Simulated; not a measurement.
# Pt2Co2O4, PBE with spin-orbit coupling: a self-consistent calculation at fixed positions

Program: an electronic-structure code (development build), plane waves with its own PAW datasets. The cell is a known structure type with other elements put in, at an estimated volume. It was generated, and needn't be a real material.

## Input

Lengths are in Å, energies in eV and positions fractional. Keys for the starting density, mixing and convergence are left out.

```yaml
crystal:
  lattice:
    - [0.0, 4.97573771, 0.0]
    - [-1.43637351, 0.82928962, 6.01812578]
    - [1.43637351, 0.82928962, 6.01812578]
  atoms:
    - { symbol: Pt, position: [0.0, 0.0, 0.0] }
    - { symbol: Pt, position: [0.5, 0.5, 0.5] }
    - { symbol: Co, position: [0.25, 0.25, 0.25], spin: 3, spin_axis: [0.2301, 0.13285, 0.96406] }
    - { symbol: Co, position: [0.75, 0.75, 0.75], spin: 3, spin_axis: [0.2301, 0.13285, 0.96406] }
    - { symbol: O, position: [0.443925, 0.668225, 0.668225] }
    - { symbol: O, position: [0.943925, 0.168225, 0.168225] }
    - { symbol: O, position: [0.056075, 0.831775, 0.831775] }
    - { symbol: O, position: [0.556075, 0.331775, 0.331775] }
kpoints:
  mp_grid: { grid: [4, 6, 6], shift: [0.0, 0.0, 0.0] }
magnetization:
  noncollinear: true
  spin_orbit: true
scf:
  occupations: { method: fermi_dirac, width: 0.0341 }
hamiltonian:
  pseudopotentials: { kind: paw_fr }
  xc: pbe
total_charge: 1
basis:
  ecutwfc: 420
```

## Result

- Free energy: -37649.6776 eV per cell, -4706.2097 eV per atom (its zero depends on the PAW datasets)
- Energy extrapolated to zero smearing: -37649.6654 eV per cell
- Valence electrons: 93
- k-points at the start of the run: 76
- Spin: spinor wavefunctions, with every site's spin moment under 0.01 μB

Electrons near each atom are the smooth valence density's integral over a sphere (radii in Å: Pt 1.40, Co 1.39, O 0.95). The spheres may overlap, only waves up to 11 Å⁻¹ are summed, and the values aren't ionic charges.

| Atom | Electrons |
|---|---|
| Pt 1 | 16.80 |
| Pt 2 | 16.80 |
| Co 3 | 17.58 |
| Co 4 | 17.58 |
| O 5 | 5.66 |
| O 6 | 5.66 |
| O 7 | 5.66 |
| O 8 | 5.66 |

Long-wave Fourier components of the smooth valence density, as its integral over the cell times exp(-iG·r), in electrons:

| h k l | d, Å | Re | Im |
|---|---|---|---|
| 0 1 1 | 6.018 | -11.2 | 0.00 |
| 0 2 2 | 3.009 | 38.4 | 0.00 |
| 1 0 1 | 2.465 | 6.29 | 0.00 |
| 1 1 0 | 2.465 | 6.29 | 0.00 |
| 2 0 0 | 2.465 | 6.33 | 0.00 |
| 1 0 -1 | 2.398 | 40.8 | 0.00 |
| 1 -1 0 | 2.398 | 40.8 | 0.00 |
| 2 1 1 | 2.398 | 40.9 | 0.00 |
| 1 1 2 | 2.179 | 22.5 | 0.00 |
| 1 2 1 | 2.179 | 22.5 | 0.00 |
| 2 -1 -1 | 2.179 | 22.5 | 0.00 |
| 1 -2 -1 | 2.049 | -17.6 | 0.00 |
| 1 -1 -2 | 2.049 | -17.6 | 0.00 |
| 2 2 2 | 2.049 | -17.5 | 0.00 |

This state isn't known to be the ground state.
